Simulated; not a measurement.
# Cl6Hf2Cs2, a composed functional: a self-consistent calculation at fixed positions

Program: an electronic-structure code (development build), plane waves with its own PAW datasets. The cell is a known structure type with other elements put in, then strained and with its atoms displaced. It was generated, and needn't be a real material.

## Input

Lengths are in Å, energies in eV and positions fractional. Keys for the starting density, mixing and convergence are left out.

```yaml
crystal:
  lattice:
    - [7.201073, 0.003058, 0.009163]
    - [-3.597889, 6.209182, -0.014061]
    - [0.007536, -0.009003, 5.88829]
  atoms:
    - { symbol: Cl, position: [0.195458, 0.857259, 0.227166] }
    - { symbol: Cl, position: [0.361309, 0.14897, 0.762373] }
    - { symbol: Cl, position: [0.187569, 0.343438, 0.253748] }
    - { symbol: Cl, position: [0.805276, 0.169195, 0.716129] }
    - { symbol: Cl, position: [0.673083, 0.854671, 0.20154] }
    - { symbol: Cl, position: [0.864351, 0.657676, 0.780795] }
    - { symbol: Hf, position: [0.007078, 0.996846, 0.036312] }
    - { symbol: Hf, position: [0.992677, 0.977089, 0.545576] }
    - { symbol: Cs, position: [0.32132, 0.70852, 0.768916] }
    - { symbol: Cs, position: [0.62687, 0.337514, 0.259669] }
kpoints:
  mp_grid: { grid: [2, 2, 2], shift: [0, 0, 0] }
magnetization:
  spin_polarized: false
scf:
  occupations: { method: fermi_dirac, width: 0.029 }
hamiltonian:
  pseudopotentials: { kind: paw }
  xc:
    exchange: pbe
    correlation: pbe
    exx: { coeff: 0.341, omega: 0.252 }
basis:
  ecutwfc: 420
```

## Result

The hybrid ran on the mesh above. Its free energy and density were then corrected to a 3×3×3 mesh, by adding the change that a PBE run showed between the two meshes.

- Free energy: -49294.4540 eV per cell, -4929.4454 eV per atom (its zero depends on the PAW datasets)
- Valence electrons: 112
- k-points at the start of the run: 8
- Spin: not polarised

Electrons near each atom are the smooth valence density's integral over a sphere (radii in Å: Cl 1.28, Hf 1.40, Cs 1.40). The spheres may overlap, only waves up to 11 Å⁻¹ are summed, and the values aren't ionic charges.

| Atom | Electrons |
|---|---|
| Cl 1 | 6.40 |
| Cl 2 | 6.32 |
| Cl 3 | 6.30 |
| Cl 4 | 6.28 |
| Cl 5 | 6.38 |
| Cl 6 | 6.37 |
| Hf 7 | 24.30 |
| Hf 8 | 24.06 |
| Cs 9 | 6.73 |
| Cs 10 | 6.72 |

Long-wave Fourier components of the smooth valence density, as its integral over the cell times exp(-iG·r), in electrons:

| h k l | d, Å | Re | Im |
|---|---|---|---|
| 1 0 0 | 6.232 | 42.5 | -1.53 |
| 1 -1 0 | 6.228 | 41.3 | -7.64 |
| 0 1 0 | 6.211 | 48.3 | 3.85 |
| 0 0 1 | 5.888 | 3.56 | 1.41 |
| 1 -1 1 | 4.287 | 3.54 | -4.48 |
| 1 0 1 | 4.282 | -2.16 | 0.48 |
| 0 1 -1 | 4.280 | 3.19 | -0.22 |
| 1 0 -1 | 4.279 | 1.67 | -5.29 |
| 1 -1 -1 | 4.271 | -0.98 | 4.22 |
| 0 1 1 | 4.267 | -0.81 | 3.65 |
| 2 -1 0 | 3.600 | 37.7 | -1.15 |
| 1 1 0 | 3.591 | 37.5 | 5.16 |
| 1 -2 0 | 3.588 | 36.4 | -3.58 |
| 2 0 0 | 3.116 | 22.2 | 1.10 |

This state isn't known to be the ground state.
